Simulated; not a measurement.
# Ag4Ce2In2As2Li2Ca2, PBE: a self-consistent calculation at fixed positions

Program: an electronic-structure code (development build), plane waves with its own PAW datasets. The cell is a stack of two films. It was generated, and needn't be a real material.

## Input

Lengths are in Å, energies in eV and positions fractional. Keys for the starting density, mixing and convergence are left out.

```yaml
crystal:
  lattice:
    - [4.582191, 0.008692, -0.002378]
    - [0.013272, 6.821285, 0.145098]
    - [-0.005286, 0.211258, 10.402833]
  atoms:
    - { symbol: Ag, position: [0.82836, 0.308659, 0.132377] }
    - { symbol: Ag, position: [0.321686, 0.816861, 0.377729] }
    - { symbol: Ag, position: [0.827779, 0.806463, 0.132766] }
    - { symbol: Ag, position: [0.333672, 0.312901, 0.387456] }
    - { symbol: Ce, position: [0.307879, 0.057012, 0.133941] }
    - { symbol: Ce, position: [0.83303, 0.558992, 0.394255] }
    - { symbol: In, position: [0.340768, 0.564259, 0.128341] }
    - { symbol: In, position: [0.81556, 0.05147, 0.385142] }
    - { symbol: As, position: [0.560658, 0.281499, 0.86873] }
    - { symbol: As, position: [0.073955, 0.718225, 0.670976] }
    - { symbol: Li, position: [0.569268, 0.843613, 0.875617] }
    - { symbol: Li, position: [0.054839, 0.154569, 0.681727] }
    - { symbol: Ca, position: [0.063229, 0.508348, 0.86231] }
    - { symbol: Ca, position: [0.568459, 0.504254, 0.672427] }
kpoints:
  mp_grid: { grid: [4, 3, 2], shift: [0.0, 0.0, 0.0] }
magnetization:
  spin_polarized: false
scf:
  occupations: { method: fermi_dirac }
  lower_state_search: "off"
hamiltonian:
  pseudopotentials: { kind: paw }
  xc: pbe
basis:
  ecutwfc: 420
```

## Result

- Free energy: -68465.5570 eV per cell, -4890.3969 eV per atom (its zero depends on the PAW datasets)
- Energy extrapolated to zero smearing: -68465.2477 eV per cell
- Valence electrons: 182
- k-points at the start of the run: 14
- Spin: not polarised

Electrons near each atom are the smooth valence density's integral over a sphere (radii in Å: Ag 1.40, Ce 1.40, In 1.40, As 1.40, Li 1.40, Ca 1.40). The spheres may overlap, only waves up to 11 Å⁻¹ are summed, and the values aren't ionic charges.

| Atom | Electrons |
|---|---|
| Ag 1 | 18.17 |
| Ag 2 | 18.19 |
| Ag 3 | 18.20 |
| Ag 4 | 18.17 |
| Ce 5 | 9.43 |
| Ce 6 | 9.44 |
| In 7 | 11.54 |
| In 8 | 11.51 |
| As 9 | 14.16 |
| As 10 | 14.21 |
| Li 11 | 2.46 |
| Li 12 | 2.39 |
| Ca 13 | 8.82 |
| Ca 14 | 8.80 |

Long-wave Fourier components of the smooth valence density, as its integral over the cell times exp(-iG·r), in electrons:

| h k l | d, Å | Re | Im |
|---|---|---|---|
| 0 0 1 | 10.396 | 0.93 | -40.3 |
| 0 1 0 | 6.817 | -19.3 | 1.62 |
| 0 1 1 | 5.812 | -5.29 | -27.6 |
| 0 1 -1 | 5.595 | -3.60 | 5.71 |
| 0 0 2 | 5.198 | -13.5 | 3.60 |
| 1 0 0 | 4.582 | -0.49 | -0.37 |
| 0 1 2 | 4.219 | 24.8 | -1.88 |
| 1 0 -1 | 4.195 | 0.03 | 19.2 |
| 1 0 1 | 4.191 | 3.17 | 20.9 |
| 0 1 -2 | 4.053 | -15.9 | -10.2 |
| 1 1 0 | 3.810 | 12.9 | 21.3 |
| 1 -1 0 | 3.796 | -6.94 | -13.8 |
| 1 1 1 | 3.603 | -15.5 | 5.16 |
| 1 -1 -1 | 3.594 | -22.1 | 7.44 |

This state isn't known to be the ground state.
